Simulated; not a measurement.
# CdCrF6, a composed functional: a self-consistent calculation at fixed positions

Program: an electronic-structure code (development build), plane waves with its own PAW datasets. The cell is strained, with displaced atoms. It was generated, and needn't be a real material.

## Input

Lengths are in Å, energies in eV and positions fractional. Keys for the starting density, mixing and convergence are left out.

```yaml
crystal:
  lattice:
    - [2.400955, 4.363228, 0.199893]
    - [-2.561381, 4.45585, 0.118754]
    - [0.127538, -2.771768, 4.627506]
  atoms:
    - { symbol: Cd, position: [0.502715, 0.500173, 0.523307] }
    - { symbol: Cr, position: [0.992896, 0.990547, 0.978722] }
    - { symbol: F, position: [0.219403, 0.607075, 0.78707] }
    - { symbol: F, position: [0.926549, 0.228705, 0.790042] }
    - { symbol: F, position: [0.607974, 0.929511, 0.784186] }
    - { symbol: F, position: [0.793373, 0.330409, 0.20941] }
    - { symbol: F, position: [0.069694, 0.781383, 0.255907] }
    - { symbol: F, position: [0.366266, 0.080946, 0.22628] }
kpoints:
  mp_grid: { grid: [3, 3, 2], shift: [0, 0, 0] }
magnetization:
  spin_polarized: false
scf:
  occupations: { method: gaussian, width: 0.0104 }
hamiltonian:
  pseudopotentials: { kind: paw }
  xc:
    exchange: pbe
    correlation: pbe
    exx: { coeff: 0.212, omega: 0.339 }
basis:
  ecutwfc: 420
```

## Result

The hybrid ran on the mesh above. Its free energy and density were then corrected to a 4×4×4 mesh, by adding the change that a PBE run showed between the two meshes.

- Free energy: -16483.1753 eV per cell, -2060.3969 eV per atom (its zero depends on the PAW datasets)
- Valence electrons: 76
- k-points at the start of the run: 10
- Spin: not polarised

Electrons near each atom are the smooth valence density's integral over a sphere (radii in Å: Cd 1.40, Cr 1.40, F 0.96). The spheres may overlap, only waves up to 11 Å⁻¹ are summed, and the values aren't ionic charges.

| Atom | Electrons |
|---|---|
| Cd 1 | 18.61 |
| Cr 2 | 15.37 |
| F 3 | 6.78 |
| F 4 | 6.79 |
| F 5 | 6.73 |
| F 6 | 6.79 |
| F 7 | 6.72 |
| F 8 | 6.71 |

Long-wave Fourier components of the smooth valence density, as its integral over the cell times exp(-iG·r), in electrons:

| h k l | d, Å | Re | Im |
|---|---|---|---|
| 0 0 1 | 4.723 | 1.58 | 3.52 |
| 0 1 0 | 4.202 | 0.32 | -1.29 |
| 1 0 0 | 4.144 | -0.09 | -0.02 |
| 1 1 -1 | 4.117 | -1.74 | -1.71 |
| 1 1 0 | 3.864 | 27.9 | 1.26 |
| 0 1 -1 | 3.723 | 27.7 | 1.43 |
| 1 0 -1 | 3.545 | 26.8 | 3.33 |
| 1 0 1 | 2.811 | 19.6 | -0.83 |
| 0 1 1 | 2.765 | 19.3 | -3.80 |
| 1 1 -2 | 2.666 | 21.5 | 0.92 |
| 1 2 -1 | 2.568 | 5.95 | -0.13 |
| 2 1 -1 | 2.482 | 6.99 | -0.44 |
| 1 -1 0 | 2.479 | 5.42 | 1.26 |
| 1 1 1 | 2.465 | -5.89 | 1.34 |

This state isn't known to be the ground state.
